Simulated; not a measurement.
# Rb8F24Ge4, a composed functional: a self-consistent calculation at fixed positions

Program: an electronic-structure code (development build), plane waves with its own PAW datasets. The cell is a slab in vacuum. It was generated, and needn't be a real material.

## Input

Lengths are in Å, energies in eV and positions fractional. Keys for the starting density, mixing and convergence are left out.

```yaml
crystal:
  lattice:
    - [5.812754, 0.0, 0.0]
    - [0.255681, -4.864127, 0.0]
    - [0.0, 0.0, 32.682574]
  atoms:
    - { symbol: Rb, position: [0.227222, 0.661675, 0.028508] }
    - { symbol: Rb, position: [0.791593, 0.691915, 0.179111] }
    - { symbol: Rb, position: [0.31799, 0.718432, 0.338512] }
    - { symbol: Rb, position: [0.819123, 0.783454, 0.484007] }
    - { symbol: Rb, position: [0.262137, 0.276399, 0.127714] }
    - { symbol: Rb, position: [0.795547, 0.35947, 0.286232] }
    - { symbol: Rb, position: [0.342463, 0.381802, 0.43491] }
    - { symbol: Rb, position: [0.802634, 0.38976, 0.59849] }
    - { symbol: F, position: [0.933762, 0.225453, 0.051515] }
    - { symbol: F, position: [0.506163, 0.246393, 0.206676] }
    - { symbol: F, position: [0.014124, 0.312829, 0.363193] }
    - { symbol: F, position: [0.499374, 0.274984, 0.522387] }
    - { symbol: F, position: [0.735745, 0.211479, 0.122314] }
    - { symbol: F, position: [0.280844, 0.215267, 0.276618] }
    - { symbol: F, position: [0.783017, 0.255423, 0.433578] }
    - { symbol: F, position: [0.275045, 0.277251, 0.578143] }
    - { symbol: F, position: [0.528149, 0.228845, 0.056939] }
    - { symbol: F, position: [0.029435, 0.232727, 0.207272] }
    - { symbol: F, position: [0.596137, 0.277379, 0.361539] }
    - { symbol: F, position: [0.065768, 0.315027, 0.518078] }
    - { symbol: F, position: [0.540727, 0.817972, 0.100642] }
    - { symbol: F, position: [0.048011, 0.80101, 0.257365] }
    - { symbol: F, position: [0.57022, 0.838974, 0.414847] }
    - { symbol: F, position: [0.091485, 0.879959, 0.565849] }
    - { symbol: F, position: [0.956266, 0.801052, 0.103821] }
    - { symbol: F, position: [0.507686, 0.807883, 0.257157] }
    - { symbol: F, position: [0.033146, 0.86897, 0.408806] }
    - { symbol: F, position: [0.55197, 0.882768, 0.558771] }
    - { symbol: F, position: [0.759934, 0.775465, 0.032388] }
    - { symbol: F, position: [0.272618, 0.8299, 0.185843] }
    - { symbol: F, position: [0.76996, 0.83924, 0.340136] }
    - { symbol: F, position: [0.312802, 0.845112, 0.501057] }
    - { symbol: Ge, position: [0.74229, 0.009147, 0.076907] }
    - { symbol: Ge, position: [0.267419, 0.036627, 0.23797] }
    - { symbol: Ge, position: [0.785585, 0.066236, 0.394548] }
    - { symbol: Ge, position: [0.273597, 0.10391, 0.539854] }
kpoints:
  mp_grid: { grid: [3, 4, 1], shift: [0.0, 0.5, 0.0] }
magnetization:
  spin_polarized: false
scf:
  occupations: { method: fermi_dirac }
  lower_state_search: "off"
hamiltonian:
  pseudopotentials: { kind: paw }
  xc:
    exchange: { pbe: { weight: 1.0, kappa: 1.255, mu: 0.2092 } }
    correlation: pbe
basis:
  ecutwfc: 420
```

## Result

- Free energy: -62736.8304 eV per cell, -1742.6897 eV per atom (its zero depends on the PAW datasets)
- Energy extrapolated to zero smearing: -62736.8304 eV per cell
- Valence electrons: 296
- k-points at the start of the run: 6
- Spin: not polarised

Electrons near each atom are the smooth valence density's integral over a sphere (radii in Å: Rb 1.40, F 0.96, Ge 1.40). The spheres may overlap, only waves up to 11 Å⁻¹ are summed, and the values aren't ionic charges.

| Atom | Electrons |
|---|---|
| Rb 1 | 7.45 |
| Rb 2 | 7.48 |
| Rb 3 | 7.49 |
| Rb 4 | 7.49 |
| Rb 5 | 7.49 |
| Rb 6 | 7.48 |
| Rb 7 | 7.49 |
| Rb 8 | 7.44 |
| F 9 | 6.77 |
| F 10 | 6.68 |
| F 11 | 6.69 |
| F 12 | 6.85 |
| F 13 | 6.79 |
| F 14 | 6.96 |
| F 15 | 6.93 |
| F 16 | 7.02 |
| F 17 | 6.81 |
| F 18 | 6.71 |
| F 19 | 6.75 |
| F 20 | 6.83 |
| F 21 | 6.82 |
| F 22 | 6.73 |
| F 23 | 6.75 |
| F 24 | 6.78 |
| F 25 | 6.78 |
| F 26 | 6.74 |
| F 27 | 6.78 |
| F 28 | 6.73 |
| F 29 | 6.73 |
| F 30 | 6.69 |
| F 31 | 6.67 |
| F 32 | 6.77 |
| Ge 33 | 15.90 |
| Ge 34 | 15.28 |
| Ge 35 | 15.46 |
| Ge 36 | 17.26 |

Long-wave Fourier components of the smooth valence density, as the integral over the cell of the density times exp(-iG·r), in electrons:

| h k l | d, Å | Re | Im |
|---|---|---|---|
| 0 0 1 | 32.683 | -53.4 | -134 |
| 0 0 2 | 16.341 | 41.7 | -35.9 |
| 0 0 3 | 10.894 | -23.8 | -13.3 |
| 0 0 4 | 8.171 | 4.54 | -49.4 |
| 0 0 5 | 6.537 | 10.4 | -5.38 |
| 1 0 0 | 5.805 | -2.75 | 6.15 |
| 1 0 1 | 5.715 | 10.8 | 19.1 |
| 1 0 -1 | 5.715 | -7.60 | 17.4 |
| 1 0 2 | 5.470 | -13.4 | 17.4 |
| 1 0 -2 | 5.470 | 10.1 | 10.3 |
| 0 0 6 | 5.447 | -49.6 | -57.2 |
| 1 0 3 | 5.123 | 67.8 | 24.8 |
| 1 0 -3 | 5.123 | -54.1 | 31.0 |
| 0 1 0 | 4.864 | 56.8 | -20.1 |

This state isn't known to be the ground state.
